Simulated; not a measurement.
# Lu2P2O8, a composed functional: a self-consistent calculation at fixed positions

Program: an electronic-structure code (development build), plane waves with its own PAW datasets. The cell is strained, with displaced atoms. It was generated, and needn't be a real material.

## Input

Lengths are in Å, energies in eV and positions fractional. Keys for the starting density, mixing and convergence are left out.

```yaml
crystal:
  lattice:
    - [-3.375227, 3.524228, 2.906817]
    - [3.55115, -3.510177, 3.091228]
    - [3.191872, 3.326821, -2.89081]
  atoms:
    - { symbol: Lu, position: [0.879397, 0.114649, 0.744515] }
    - { symbol: Lu, position: [0.136172, 0.874591, 0.25634] }
    - { symbol: P, position: [0.621587, 0.37041, 0.2646] }
    - { symbol: P, position: [0.373795, 0.630203, 0.751031] }
    - { symbol: O, position: [0.646366, 0.213649, 0.42004] }
    - { symbol: O, position: [0.216309, 0.287178, 0.571441] }
    - { symbol: O, position: [0.30173, 0.223597, 0.07102] }
    - { symbol: O, position: [0.217757, 0.65765, 0.934844] }
    - { symbol: O, position: [0.357262, 0.780433, 0.570674] }
    - { symbol: O, position: [0.77959, 0.353993, 0.07036] }
    - { symbol: O, position: [0.715784, 0.779939, 0.92919] }
    - { symbol: O, position: [0.790007, 0.71206, 0.426979] }
kpoints:
  mp_grid: { grid: [4, 4, 4], shift: [0.0, 0.5, 0.5] }
magnetization:
  spin_polarized: false
scf:
  occupations: { method: fermi_dirac }
  lower_state_search: "off"
hamiltonian:
  pseudopotentials: { kind: paw }
  xc:
    exchange: { pbe: { weight: 1.0, kappa: 1.217, mu: 0.2107 } }
    correlation: pbe
basis:
  ecutwfc: 420
```

## Result

- Free energy: -35526.3123 eV per cell, -2960.5260 eV per atom (its zero depends on the PAW datasets)
- Energy extrapolated to zero smearing: -35526.3123 eV per cell
- Valence electrons: 108
- k-points at the start of the run: 32
- Spin: not polarised

Electrons near each atom are the smooth valence density's integral over a sphere (radii in Å: Lu 1.40, P 1.39, O 0.95). The spheres may overlap, only waves up to 11 Å⁻¹ are summed, and the values aren't ionic charges.

| Atom | Electrons |
|---|---|
| Lu 1 | 22.92 |
| Lu 2 | 23.00 |
| P 3 | 10.23 |
| P 4 | 9.55 |
| O 5 | 6.04 |
| O 6 | 5.88 |
| O 7 | 5.97 |
| O 8 | 5.99 |
| O 9 | 5.97 |
| O 10 | 5.94 |
| O 11 | 5.89 |
| O 12 | 5.92 |

Long-wave Fourier components of the smooth valence density, as its integral over the cell times exp(-iG·r), in electrons:

| h k l | d, Å | Re | Im |
|---|---|---|---|
| 1 -1 0 | 4.933 | 0.10 | -0.88 |
| 0 0 1 | 4.673 | -1.43 | -0.52 |
| 0 1 0 | 4.611 | 21.5 | 1.24 |
| 1 0 0 | 4.523 | 19.4 | -1.19 |
| 0 1 -1 | 4.492 | -20.1 | -0.96 |
| 1 0 -1 | 4.348 | 19.2 | -1.54 |
| 1 -1 1 | 3.422 | -48.0 | 2.87 |
| 1 -1 -1 | 3.363 | 47.1 | -3.93 |
| 1 1 -1 | 2.995 | 0.04 | 0.44 |
| 1 -2 0 | 2.802 | -11.3 | 3.11 |
| 1 -2 1 | 2.790 | -12.7 | 2.89 |
| 2 -1 0 | 2.743 | -11.9 | 3.25 |
| 0 1 1 | 2.711 | 10.1 | 0.92 |
| 1 0 1 | 2.707 | -13.6 | 1.57 |

This state isn't known to be the ground state.
